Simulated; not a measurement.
# Dy2Cl4, PBE: a self-consistent calculation at fixed positions

Program: an electronic-structure code (development build), plane waves with its own PAW datasets. The cell is a known structure type with other elements put in, at an estimated volume. It was generated, and needn't be a real material.

## Input

Lengths are in Å, energies in eV and positions fractional. Keys for the starting density, mixing and convergence are left out.

```yaml
crystal:
  lattice:
    - [3.3309409, 3.3309409, 0.0]
    - [-3.3309409, 3.3309409, 0.0]
    - [0.0, 0.0, 6.66188181]
  atoms:
    - { symbol: Dy, position: [0.0, 0.0, 0.0], spin: 4.0 }
    - { symbol: Dy, position: [0.5, 0.5, 0.5], spin: -4.0 }
    - { symbol: Cl, position: [0.5, 0.0, 0.25] }
    - { symbol: Cl, position: [0.0, 0.5, 0.75] }
    - { symbol: Cl, position: [0.5, 0.0, 0.75] }
    - { symbol: Cl, position: [0.0, 0.5, 0.25] }
kpoints:
  mp_grid: { grid: [4, 4, 3], shift: [0.5, 0.5, 0.5] }
magnetization:
  spin_polarized: true
scf:
  occupations: { method: gaussian, width: 0.0232 }
hamiltonian:
  pseudopotentials: { kind: paw }
  xc: pbe
basis:
  ecutwfc: 420
```

## Result

- Free energy: -25541.4785 eV per cell, -4256.9131 eV per atom (its zero depends on the PAW datasets)
- Energy extrapolated to zero smearing: -25541.4784 eV per cell
- Valence electrons: 68
- k-points at the start of the run: 24 (the crystal's symmetry wasn't imposed)
- Spin: collinear
- Total spin moment of the cell: about 0.0 μB

Electrons near each atom are the smooth valence density's integral over a sphere (radii in Å: Dy 1.40, Cl 1.28). The spheres may overlap, only waves up to 11 Å⁻¹ are summed, and the values aren't ionic charges. The spin moments are the program's own, from other spheres that don't overlap.

| Atom | Electrons | Spin moment, μB |
|---|---|---|
| Dy 1 | 17.88 | 4.09 |
| Dy 2 | 17.88 | -4.09 |
| Cl 3 | 6.30 | 0.00 |
| Cl 4 | 6.30 | 0.00 |
| Cl 5 | 6.30 | 0.00 |
| Cl 6 | 6.30 | 0.00 |

Long-wave Fourier components of the smooth valence density, as the integral over the cell of the density times exp(-iG·r), in electrons:

| h k l | d, Å | Re | Im |
|---|---|---|---|
| 0 1 1 | 3.846 | 29.5 | 0.00 |
| 0 1 -1 | 3.846 | 29.5 | 0.00 |
| 1 0 1 | 3.846 | 29.5 | 0.00 |
| 1 0 -1 | 3.846 | 29.5 | 0.00 |
| 0 0 2 | 3.331 | 11.1 | 0.00 |
| 1 1 0 | 3.331 | 11.0 | 0.00 |
| 1 -1 0 | 3.331 | 11.1 | 0.00 |
| 1 1 2 | 2.355 | 30.1 | 0.00 |
| 1 1 -2 | 2.355 | 30.1 | 0.00 |
| 1 -1 2 | 2.355 | 30.1 | 0.00 |
| 1 -1 -2 | 2.355 | 30.1 | 0.00 |
| 0 2 0 | 2.355 | 30.1 | 0.00 |
| 2 0 0 | 2.355 | 30.1 | 0.00 |
| 0 1 3 | 2.009 | 17.7 | 0.00 |

This state isn't known to be the ground state. An open f shell has many self-consistent states, and a run often ends in a higher one.
